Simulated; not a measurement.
# Hf2Si2Se2, PBE: a self-consistent calculation at fixed positions

Program: an electronic-structure code (development build), plane waves with its own PAW datasets. The cell is strained, with displaced atoms. It was generated, and needn't be a real material.

## Input

Lengths are in Å, energies in eV and positions fractional. Keys for the starting density, mixing and convergence are left out.

```yaml
crystal:
  lattice:
    - [3.383878, 0.000448, 0.064419]
    - [0.000448, 3.497247, 0.001688]
    - [0.14765, 0.003869, 8.261723]
  atoms:
    - { symbol: Hf, position: [0.989214, 0.495602, 0.262265] }
    - { symbol: Hf, position: [0.497184, 0.991167, 0.743122] }
    - { symbol: Si, position: [0.994777, 0.992657, 0.989174] }
    - { symbol: Si, position: [0.493547, 0.492709, 0.004963] }
    - { symbol: Se, position: [6.9e-05, 0.504917, 0.6104] }
    - { symbol: Se, position: [0.497001, 0.995343, 0.383892] }
kpoints:
  mp_grid: { grid: [5, 5, 2], shift: [0.0, 0.5, 0.0] }
magnetization:
  spin_polarized: false
scf:
  occupations: { method: cold, width: 0.1877 }
  lower_state_search: "off"
hamiltonian:
  pseudopotentials: { kind: paw }
  xc: pbe
basis:
  ecutwfc: 420
```

## Result

- Free energy: -43657.5175 eV per cell, -7276.2529 eV per atom (its zero depends on the PAW datasets)
- Energy extrapolated to zero smearing: -43657.5212 eV per cell
- Valence electrons: 92
- k-points at the start of the run: 26
- Spin: not polarised

Electrons near each atom are the smooth valence density's integral over a sphere (radii in Å: Hf 1.40, Si 1.40, Se 1.40). The spheres may overlap, only waves up to 11 Å⁻¹ are summed, and the values aren't ionic charges.

| Atom | Electrons |
|---|---|
| Hf 1 | 24.26 |
| Hf 2 | 24.27 |
| Si 3 | 3.85 |
| Si 4 | 3.83 |
| Se 5 | 15.37 |
| Se 6 | 15.40 |

Long-wave Fourier components of the smooth valence density, as its integral over the cell times exp(-iG·r), in electrons:

| h k l | d, Å | Re | Im |
|---|---|---|---|
| 0 0 1 | 8.257 | -18.9 | -0.23 |
| 0 0 2 | 4.129 | -33.0 | 1.68 |
| 0 1 0 | 3.497 | 0.00 | 1.26 |
| 1 0 0 | 3.382 | -0.04 | 0.70 |
| 0 1 1 | 3.221 | -0.64 | 21.1 |
| 0 1 -1 | 3.219 | 2.42 | -22.1 |
| 1 0 1 | 3.171 | 0.52 | -21.0 |
| 1 0 -1 | 3.090 | -2.24 | 20.8 |
| 0 0 3 | 2.752 | 18.3 | 0.41 |
| 0 1 2 | 2.670 | -0.68 | 15.9 |
| 0 1 -2 | 2.667 | -0.99 | -16.6 |
| 1 0 2 | 2.665 | 0.86 | -16.8 |
| 1 0 -2 | 2.570 | 0.86 | 14.7 |
| 1 1 0 | 2.432 | -47.2 | -2.57 |

This state isn't known to be the ground state.
